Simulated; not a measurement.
# Cs2Ag6Se4, r2SCAN: a self-consistent calculation at fixed positions

Program: an electronic-structure code (development build), plane waves with its own PAW datasets. The cell is a known structure type with other elements put in, at an estimated volume, with no exact symmetry. It was generated, and needn't be a real material.

## Input

Lengths are in Å, energies in eV and positions fractional. Keys for the starting density, mixing and convergence are left out.

```yaml
crystal:
  lattice:
    - [-0.02570751, 4.32453056, -0.06272176]
    - [8.51665178, -2.21072246, 0.13869221]
    - [3.44520734, 0.09835898, -8.45934734]
  atoms:
    - { symbol: Cs, position: [0.083052, 0.239281, 0.94581] }
    - { symbol: Cs, position: [0.794174, 0.752303, 0.04507] }
    - { symbol: Ag, position: [0.595763, 0.208929, 0.354445] }
    - { symbol: Ag, position: [0.430387, 0.815741, 0.618774] }
    - { symbol: Se, position: [0.581714, 0.025169, 0.764764] }
    - { symbol: Se, position: [0.42473, 0.929508, 0.19397] }
    - { symbol: Ag, position: [0.062024, 0.15339, 0.645125] }
    - { symbol: Ag, position: [0.921297, 0.859626, 0.405778] }
    - { symbol: Se, position: [0.188614, 0.360019, 0.335235] }
    - { symbol: Se, position: [0.878745, 0.621168, 0.663452] }
    - { symbol: Ag, position: [0.721244, 0.362545, 0.537005] }
    - { symbol: Ag, position: [0.338765, 0.627553, 0.444089] }
kpoints:
  mp_grid: { grid: [4, 3, 2], shift: [0.5, 0.5, 0.5] }
magnetization:
  spin_polarized: false
scf:
  occupations: { method: fermi_dirac }
  lower_state_search: "off"
hamiltonian:
  pseudopotentials: { kind: paw }
  xc: r2scan
basis:
  ecutwfc: 500
```

## Result

- Free energy: -78911.1084 eV per cell, -6575.9257 eV per atom (its zero depends on the PAW datasets)
- Energy extrapolated to zero smearing: -78911.1079 eV per cell
- Valence electrons: 196
- k-points at the start of the run: 12
- Spin: not polarised

Electrons near each atom are the smooth valence density's integral over a sphere (radii in Å: Cs 1.40, Ag 1.40, Se 1.40). The spheres may overlap, only waves up to 11 Å⁻¹ are summed, and the values aren't ionic charges.

| Atom | Electrons |
|---|---|
| Cs 1 | 6.71 |
| Cs 2 | 6.74 |
| Ag 3 | 18.17 |
| Ag 4 | 18.18 |
| Se 5 | 15.44 |
| Se 6 | 15.05 |
| Ag 7 | 18.42 |
| Ag 8 | 18.12 |
| Se 9 | 15.17 |
| Se 10 | 15.11 |
| Ag 11 | 18.17 |
| Ag 12 | 18.07 |

Long-wave Fourier components of the smooth valence density, as the integral over the cell of the density times exp(-iG·r), in electrons:

| h k l | d, Å | Re | Im |
|---|---|---|---|
| 0 0 1 | 8.500 | -78.7 | 1.29 |
| 0 1 0 | 7.915 | 17.9 | 0.45 |
| 0 1 1 | 7.268 | 12.5 | 5.52 |
| 0 1 -1 | 4.958 | 19.2 | -5.13 |
| 0 1 2 | 4.491 | -9.53 | 1.02 |
| 0 0 2 | 4.250 | -2.70 | -3.85 |
| 0 2 1 | 4.228 | 53.0 | 2.65 |
| 1 -1 0 | 4.193 | -21.6 | 11.0 |
| 1 0 0 | 4.148 | -12.7 | 5.32 |
| 0 2 0 | 3.957 | -24.6 | 9.27 |
| 1 0 1 | 3.923 | -14.7 | 7.36 |
| 1 -1 -1 | 3.869 | 8.85 | 3.03 |
| 1 -1 1 | 3.661 | 4.37 | -3.72 |
| 0 2 2 | 3.634 | -30.0 | 3.93 |

This state isn't known to be the ground state.
